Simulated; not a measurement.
# EuF3Cs, PBE: a self-consistent calculation at fixed positions

Program: an electronic-structure code (development build), plane waves with its own PAW datasets. The cell is a known structure type with other elements put in, at an estimated volume. It was generated, and needn't be a real material.

## Input

Lengths are in Å, energies in eV and positions fractional. Keys for the starting density, mixing and convergence are left out.

```yaml
crystal:
  lattice:
    - [4.98396543, 0.0, 0.0]
    - [0.0, 4.98396543, 0.0]
    - [0.0, 0.0, 4.98396543]
  atoms:
    - { symbol: Eu, position: [0.0, 0.0, 0.0], spin: 7.0 }
    - { symbol: F, position: [0.5, 0.0, 0.0] }
    - { symbol: F, position: [0.0, 0.5, 0.0] }
    - { symbol: F, position: [0.0, 0.0, 0.5] }
    - { symbol: Cs, position: [0.5, 0.5, 0.5] }
kpoints:
  mp_grid: { grid: [4, 4, 4], shift: [0.5, 0.5, 0.5] }
magnetization:
  spin_polarized: true
scf:
  occupations: { method: fermi_dirac }
hamiltonian:
  pseudopotentials: { kind: paw }
  xc: pbe
basis:
  ecutwfc: 420
```

## Result

- Free energy: -16870.5110 eV per cell, -3374.1022 eV per atom (its zero depends on the PAW datasets)
- Energy extrapolated to zero smearing: -16870.4841 eV per cell
- Valence electrons: 47
- k-points at the start of the run: 4
- Spin: collinear
- Total spin moment of the cell: about 7.0 μB

Electrons near each atom are the smooth valence density's integral over a sphere (radii in Å: Eu 1.40, F 0.96, Cs 1.40). The spheres may overlap, only waves up to 11 Å⁻¹ are summed, and the values aren't ionic charges. The spin moments are the program's own, from other spheres that don't overlap.

| Atom | Electrons | Spin moment, μB |
|---|---|---|
| Eu 1 | 14.79 | 6.69 |
| F 2 | 6.67 | 0.00 |
| F 3 | 6.67 | 0.00 |
| F 4 | 6.67 | 0.00 |
| Cs 5 | 6.68 | 0.01 |

Long-wave Fourier components of the smooth valence density, as its integral over the cell times exp(-iG·r), in electrons:

| h k l | d, Å | Re | Im |
|---|---|---|---|
| 0 0 1 | 4.984 | 14.1 | 0.00 |
| 0 1 0 | 4.984 | 14.1 | 0.00 |
| 1 0 0 | 4.984 | 14.1 | 0.00 |
| 0 1 1 | 3.524 | 9.05 | 0.00 |
| 0 1 -1 | 3.524 | 9.05 | 0.00 |
| 1 0 1 | 3.524 | 9.05 | 0.00 |
| 1 0 -1 | 3.524 | 9.05 | 0.00 |
| 1 1 0 | 3.524 | 9.05 | 0.00 |
| 1 -1 0 | 3.524 | 9.05 | 0.00 |
| 1 1 1 | 2.877 | -9.52 | 0.00 |
| 1 1 -1 | 2.877 | -9.52 | 0.00 |
| 1 -1 1 | 2.877 | -9.52 | 0.00 |
| 1 -1 -1 | 2.877 | -9.52 | 0.00 |
| 0 0 2 | 2.492 | 24.9 | 0.00 |

This state isn't known to be the ground state.
